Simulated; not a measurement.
# AuIn2, HSE06: a self-consistent calculation at fixed positions

Program: an electronic-structure code (development build), plane waves with its own PAW datasets. The cell is a known structure type with other elements put in, at an estimated volume. It was generated, and needn't be a real material.

## Input

Lengths are in Å, energies in eV and positions fractional. Keys for the starting density, mixing and convergence are left out.

```yaml
crystal:
  lattice:
    - [0.0, 3.24775, 3.24775]
    - [3.24775, 0.0, 3.24775]
    - [3.24775, 3.24775, 0.0]
  atoms:
    - { symbol: Au, position: [0.0, 0.0, 0.0] }
    - { symbol: In, position: [0.25, 0.25, 0.25] }
    - { symbol: In, position: [0.75, 0.75, 0.75] }
kpoints:
  mp_grid: { grid: [3, 3, 3], shift: [0, 0, 0] }
magnetization:
  spin_polarized: false
scf:
  occupations: { method: fermi_dirac, width: 0.0121 }
hamiltonian:
  pseudopotentials: { kind: paw }
  xc: hse06
basis:
  ecutwfc: 420
```

## Result

The hybrid ran on the mesh above. Its free energy and density were then corrected to a 5×5×5 mesh, by adding the change that a PBE run showed between the two meshes.

- Free energy: -24356.4806 eV per cell, -8118.8269 eV per atom (its zero depends on the PAW datasets)
- Valence electrons: 45
- k-points at the start of the run: 4
- Spin: not polarised

Electrons near each atom are the smooth valence density's integral over a sphere (radii in Å: Au 1.40, In 1.40). The spheres may overlap, only waves up to 11 Å⁻¹ are summed, and the values aren't ionic charges.

| Atom | Electrons |
|---|---|
| Au 1 | 18.02 |
| In 2 | 11.48 |
| In 3 | 11.48 |

Long-wave Fourier components of the smooth valence density, as its integral over the cell times exp(-iG·r), in electrons:

| h k l | d, Å | Re | Im |
|---|---|---|---|
| 0 0 1 | 3.750 | 13.8 | 0.00 |
| 0 1 0 | 3.750 | 13.8 | 0.00 |
| 1 0 0 | 3.750 | 13.8 | 0.00 |
| 1 1 1 | 3.750 | 13.8 | 0.00 |
| 0 1 1 | 3.248 | -3.59 | 0.00 |
| 1 0 1 | 3.248 | -3.59 | 0.00 |
| 1 1 0 | 3.248 | -3.59 | 0.00 |
| 0 1 -1 | 2.296 | 20.1 | 0.00 |
| 1 0 -1 | 2.296 | 20.1 | 0.00 |
| 1 1 2 | 2.296 | 20.1 | 0.00 |
| 1 2 1 | 2.296 | 20.1 | 0.00 |
| 1 -1 0 | 2.296 | 20.1 | 0.00 |
| 2 1 1 | 2.296 | 20.1 | 0.00 |
| 0 1 2 | 1.958 | 6.72 | 0.00 |

This state isn't known to be the ground state.
